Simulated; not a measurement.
# La3Mg3Tl3, PBE: a self-consistent calculation at fixed positions

Program: an electronic-structure code (development build), plane waves with its own PAW datasets. The cell matches entry 7222792 of the Crystallography Open Database, at 1.024 times its volume per atom.

## Input

Lengths are in Å, energies in eV and positions fractional. Keys for the starting density, mixing and convergence are left out.

```yaml
crystal:
  lattice:
    - [7.874987, 0.0, 0.0]
    - [-3.937494, 6.819943, 0.0]
    - [0.0, 0.0, 4.816311]
  atoms:
    - { symbol: La, position: [0.42374, 0.0, 0.0] }
    - { symbol: La, position: [0.57626, 0.57626, 0.0] }
    - { symbol: La, position: [0.0, 0.42374, 0.0] }
    - { symbol: Mg, position: [0.7552, 0.0, 0.5] }
    - { symbol: Mg, position: [0.2448, 0.2448, 0.5] }
    - { symbol: Mg, position: [0.0, 0.7552, 0.5] }
    - { symbol: Tl, position: [0.0, 0.0, 0.0] }
    - { symbol: Tl, position: [0.6667, 0.3333, 0.5] }
    - { symbol: Tl, position: [0.3333, 0.6667, 0.5] }
kpoints:
  mp_grid: { grid: [3, 3, 4], shift: [0.0, 0.0, 0.0] }
magnetization:
  spin_polarized: false
scf:
  occupations: { method: fermi_dirac }
  lower_state_search: "off"
hamiltonian:
  pseudopotentials: { kind: paw }
  xc: pbe
basis:
  ecutwfc: 420
```

## Result

- Free energy: -58857.5617 eV per cell, -6539.7291 eV per atom (its zero depends on the PAW datasets)
- Energy extrapolated to zero smearing: -58857.4949 eV per cell
- Valence electrons: 102
- k-points at the start of the run: 12
- Spin: not polarised

Electrons near each atom are the smooth valence density's integral over a sphere (radii in Å: La 1.40, Mg 1.40, Tl 1.40). The spheres may overlap, only waves up to 11 Å⁻¹ are summed, and the values aren't ionic charges.

| Atom | Electrons |
|---|---|
| La 1 | 8.17 |
| La 2 | 8.17 |
| La 3 | 8.17 |
| Mg 4 | 8.87 |
| Mg 5 | 8.87 |
| Mg 6 | 8.87 |
| Tl 7 | 11.43 |
| Tl 8 | 11.46 |
| Tl 9 | 11.46 |

Long-wave Fourier components of the smooth valence density, as its integral over the cell times exp(-iG·r), in electrons:

| h k l | d, Å | Re | Im |
|---|---|---|---|
| 0 1 0 | 6.820 | 2.89 | 0.00 |
| 1 0 0 | 6.820 | 2.89 | 0.00 |
| 1 -1 0 | 6.820 | 2.87 | 0.00 |
| 0 0 1 | 4.816 | -14.2 | 0.00 |
| 1 1 0 | 3.938 | 12.3 | 5.19 |
| 1 -2 0 | 3.938 | 12.3 | 5.19 |
| 2 -1 0 | 3.938 | 12.3 | -5.19 |
| 0 1 1 | 3.934 | 4.79 | 0.00 |
| 0 1 -1 | 3.934 | 4.79 | 0.00 |
| 1 0 1 | 3.934 | 4.79 | 0.00 |
| 1 0 -1 | 3.934 | 4.79 | 0.00 |
| 1 -1 1 | 3.934 | 4.80 | 0.00 |
| 1 -1 -1 | 3.934 | 4.80 | 0.00 |
| 0 2 0 | 3.410 | 2.82 | 0.00 |

This state isn't known to be the ground state.
